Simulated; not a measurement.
# PbReCl3, r2SCAN: a self-consistent calculation at fixed positions

Program: an electronic-structure code (development build), plane waves with its own PAW datasets. The cell is a known structure type with other elements put in, at an estimated volume. It was generated, and needn't be a real material.

## Input

Lengths are in Å, energies in eV and positions fractional. Keys for the starting density, mixing and convergence are left out.

```yaml
crystal:
  lattice:
    - [5.036161, 0.0, 0.0]
    - [0.0, 5.036161, 0.0]
    - [0.0, 0.0, 5.036161]
  atoms:
    - { symbol: Pb, position: [0.5, 0.5, 0.5] }
    - { symbol: Re, position: [0.0, 0.0, 0.0] }
    - { symbol: Cl, position: [0.0, 0.5, 0.5] }
    - { symbol: Cl, position: [0.5, 0.0, 0.5] }
    - { symbol: Cl, position: [0.5, 0.5, 0.0] }
kpoints:
  mp_grid: { grid: [4, 4, 4], shift: [0.5, 0.5, 0.5] }
magnetization:
  spin_polarized: false
scf:
  occupations: { method: fermi_dirac }
  lower_state_search: "off"
hamiltonian:
  pseudopotentials: { kind: paw }
  xc: r2scan
basis:
  ecutwfc: 500
```

## Result

- Free energy: -26044.9935 eV per cell, -5208.9987 eV per atom (its zero depends on the PAW datasets)
- Energy extrapolated to zero smearing: -26044.8024 eV per cell
- Valence electrons: 50
- k-points at the start of the run: 4
- Spin: not polarised

Electrons near each atom are the smooth valence density's integral over a sphere (radii in Å: Pb 1.40, Re 1.40, Cl 1.28). The spheres may overlap, only waves up to 11 Å⁻¹ are summed, and the values aren't ionic charges.

| Atom | Electrons |
|---|---|
| Pb 1 | 12.21 |
| Re 2 | 12.92 |
| Cl 3 | 6.30 |
| Cl 4 | 6.30 |
| Cl 5 | 6.30 |

Long-wave Fourier components of the smooth valence density, as its integral over the cell times exp(-iG·r), in electrons:

| h k l | d, Å | Re | Im |
|---|---|---|---|
| 0 0 1 | 5.036 | -4.45 | 0.00 |
| 0 1 0 | 5.036 | -4.45 | 0.00 |
| 1 0 0 | 5.036 | -4.45 | 0.00 |
| 0 1 1 | 3.561 | 13.9 | 0.00 |
| 0 1 -1 | 3.561 | 13.9 | 0.00 |
| 1 0 1 | 3.561 | 13.9 | 0.00 |
| 1 0 -1 | 3.561 | 13.9 | 0.00 |
| 1 1 0 | 3.561 | 13.9 | 0.00 |
| 1 -1 0 | 3.561 | 13.9 | 0.00 |
| 1 1 1 | 2.908 | 10.6 | 0.00 |
| 1 1 -1 | 2.908 | 10.6 | 0.00 |
| 1 -1 1 | 2.908 | 10.6 | 0.00 |
| 1 -1 -1 | 2.908 | 10.6 | 0.00 |
| 0 0 2 | 2.518 | 20.9 | 0.00 |

A later search on this cell and these settings reached a state 19 meV per atom lower, so the state above isn't the ground state.
